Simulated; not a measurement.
# AgH6, a composed functional: a self-consistent calculation at fixed positions

Program: an electronic-structure code (development build), plane waves with its own PAW datasets. The system is an isolated atom, molecule or cluster in a periodic box.

## Input

Lengths are in Å, energies in eV and positions fractional. Keys for the starting density, mixing and convergence are left out.

```yaml
crystal:
  lattice:
    - [13.349478, 0.0, 0.0]
    - [0.0, 13.114622, 0.0]
    - [0.0, 0.0, 13.127098]
  atoms:
    - { symbol: Ag, position: [0.498313904, 0.494668962, 0.496041031] }
    - { symbol: H, position: [0.376357935, 0.481425243, 0.495332053] }
    - { symbol: H, position: [0.510195884, 0.38309774, 0.448312292] }
    - { symbol: H, position: [0.623642065, 0.515222142, 0.498440495] }
    - { symbol: H, position: [0.485844417, 0.61690226, 0.549142296] }
    - { symbol: H, position: [0.500246995, 0.456647254, 0.61726637] }
    - { symbol: H, position: [0.490328106, 0.552969848, 0.38273363] }
kpoints:
  mp_grid: { grid: [1, 1, 1], shift: [0.0, 0.0, 0.0] }
magnetization:
  spin_polarized: true
scf:
  occupations: { method: fermi_dirac }
hamiltonian:
  pseudopotentials: { kind: paw }
  xc:
    exchange: { pbe: { weight: 1.0, kappa: 1.182, mu: 0.2714 } }
    correlation: lda
basis:
  ecutwfc: 420
```

## Result

- Free energy: -7784.2901 eV per cell, -1112.0414 eV per atom (its zero depends on the PAW datasets)
- Energy extrapolated to zero smearing: -7784.1982 eV per cell
- Valence electrons: 25
- k-points at the start of the run: 1
- Spin: collinear
- Total spin moment of the cell: about -1.0 μB

Electrons near each atom are the smooth valence density's integral over a sphere (radii in Å: Ag 1.40, H 0.66). The spheres may overlap, only waves up to 11 Å⁻¹ are summed, and the values aren't ionic charges. The spin moments are the program's own, from other spheres that don't overlap.

| Atom | Electrons | Spin moment, μB |
|---|---|---|
| Ag 1 | 18.61 | 0.02 |
| H 2 | 0.63 | -0.08 |
| H 3 | 0.65 | -0.08 |
| H 4 | 0.60 | -0.11 |
| H 5 | 0.58 | -0.12 |
| H 6 | 0.61 | -0.10 |
| H 7 | 0.61 | -0.11 |

Long-wave Fourier components of the smooth valence density, as its integral over the cell times exp(-iG·r), in electrons:

| h k l | d, Å | Re | Im |
|---|---|---|---|
| 1 0 0 | 13.350 | -23.8 | -0.27 |
| 0 0 1 | 13.127 | -23.7 | -0.51 |
| 0 1 0 | 13.115 | -23.7 | -0.58 |
| 1 0 1 | 9.360 | 22.6 | 0.74 |
| 1 0 -1 | 9.360 | 22.6 | -0.24 |
| 1 1 0 | 9.355 | 22.6 | 0.82 |
| 1 -1 0 | 9.355 | 22.7 | -0.31 |
| 0 1 1 | 9.278 | 22.6 | 1.06 |
| 0 1 -1 | 9.278 | 22.6 | 0.09 |
| 1 1 1 | 7.619 | -21.4 | -1.26 |
| 1 1 -1 | 7.619 | -21.5 | -0.33 |
| 1 -1 1 | 7.619 | -21.6 | -0.13 |
| 1 -1 -1 | 7.619 | -21.6 | 0.78 |
| 2 0 0 | 6.675 | 20.8 | 0.51 |

This state isn't known to be the ground state.
